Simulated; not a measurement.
# Bi2O4Br2Sr2, r2SCAN: a self-consistent calculation at fixed positions

Program: an electronic-structure code (development build), plane waves with its own PAW datasets. The cell matches entry 1533333 of the Crystallography Open Database, at 0.988 times its volume per atom.

## Input

Lengths are in Å, energies in eV and positions fractional. Keys for the starting density, mixing and convergence are left out.

```yaml
crystal:
  lattice:
    - [5.744251, 0.0, 0.0]
    - [2.872126, -6.386341, 0.0]
    - [0.0, 0.0, -5.623144]
  atoms:
    - { symbol: Bi, position: [0.0796, 0.8408, 0.75] }
    - { symbol: Bi, position: [0.9204, 0.1592, 0.25] }
    - { symbol: O, position: [0.247, 0.0, 0.0] }
    - { symbol: O, position: [0.753, 0.0, 0.5] }
    - { symbol: O, position: [0.753, 0.0, 0.0] }
    - { symbol: O, position: [0.247, 0.0, 0.5] }
    - { symbol: Br, position: [0.7456, 0.5088, 0.75] }
    - { symbol: Br, position: [0.2544, 0.4912, 0.25] }
    - { symbol: Sr, position: [0.3943, 0.2114, 0.75] }
    - { symbol: Sr, position: [0.6057, 0.7886, 0.25] }
kpoints:
  mp_grid: { grid: [4, 3, 3], shift: [0.0, 0.0, 0.0] }
magnetization:
  spin_polarized: false
scf:
  occupations: { method: fermi_dirac, width: 0.0305 }
  lower_state_search: "off"
hamiltonian:
  pseudopotentials: { kind: paw }
  xc: r2scan
basis:
  ecutwfc: 500
```

## Result

- Free energy: -39803.1767 eV per cell, -3980.3177 eV per atom (its zero depends on the PAW datasets)
- Energy extrapolated to zero smearing: -39803.1767 eV per cell
- Valence electrons: 88
- k-points at the start of the run: 14
- Spin: not polarised

Electrons near each atom are the smooth valence density's integral over a sphere (radii in Å: Bi 1.40, O 0.95, Br 1.40, Sr 1.40). The spheres may overlap, only waves up to 11 Å⁻¹ are summed, and the values aren't ionic charges.

| Atom | Electrons |
|---|---|
| Bi 1 | 12.73 |
| Bi 2 | 12.73 |
| O 3 | 5.70 |
| O 4 | 5.70 |
| O 5 | 5.70 |
| O 6 | 5.70 |
| Br 7 | 6.12 |
| Br 8 | 6.12 |
| Sr 9 | 8.10 |
| Sr 10 | 8.10 |

Long-wave Fourier components of the smooth valence density, as the integral over the cell of the density times exp(-iG·r), in electrons:

| h k l | d, Å | Re | Im |
|---|---|---|---|
| 0 1 0 | 6.386 | 28.8 | 0.00 |
| 1 0 0 | 5.239 | 8.89 | 0.00 |
| 1 1 0 | 5.239 | 8.89 | 0.00 |
| 0 1 1 | 4.220 | -5.51 | 0.00 |
| 0 1 -1 | 4.220 | 5.51 | 0.00 |
| 1 0 1 | 3.833 | 8.36 | 0.00 |
| 1 0 -1 | 3.833 | -8.36 | 0.00 |
| 1 1 1 | 3.833 | -8.36 | 0.00 |
| 1 1 -1 | 3.833 | 8.36 | 0.00 |
| 1 2 0 | 3.421 | 6.34 | 0.00 |
| 1 -1 0 | 3.421 | 6.34 | 0.00 |
| 0 2 0 | 3.193 | 9.36 | 0.00 |
| 1 2 1 | 2.922 | -29.0 | 0.00 |
| 1 2 -1 | 2.922 | 29.0 | 0.00 |

This state isn't known to be the ground state.
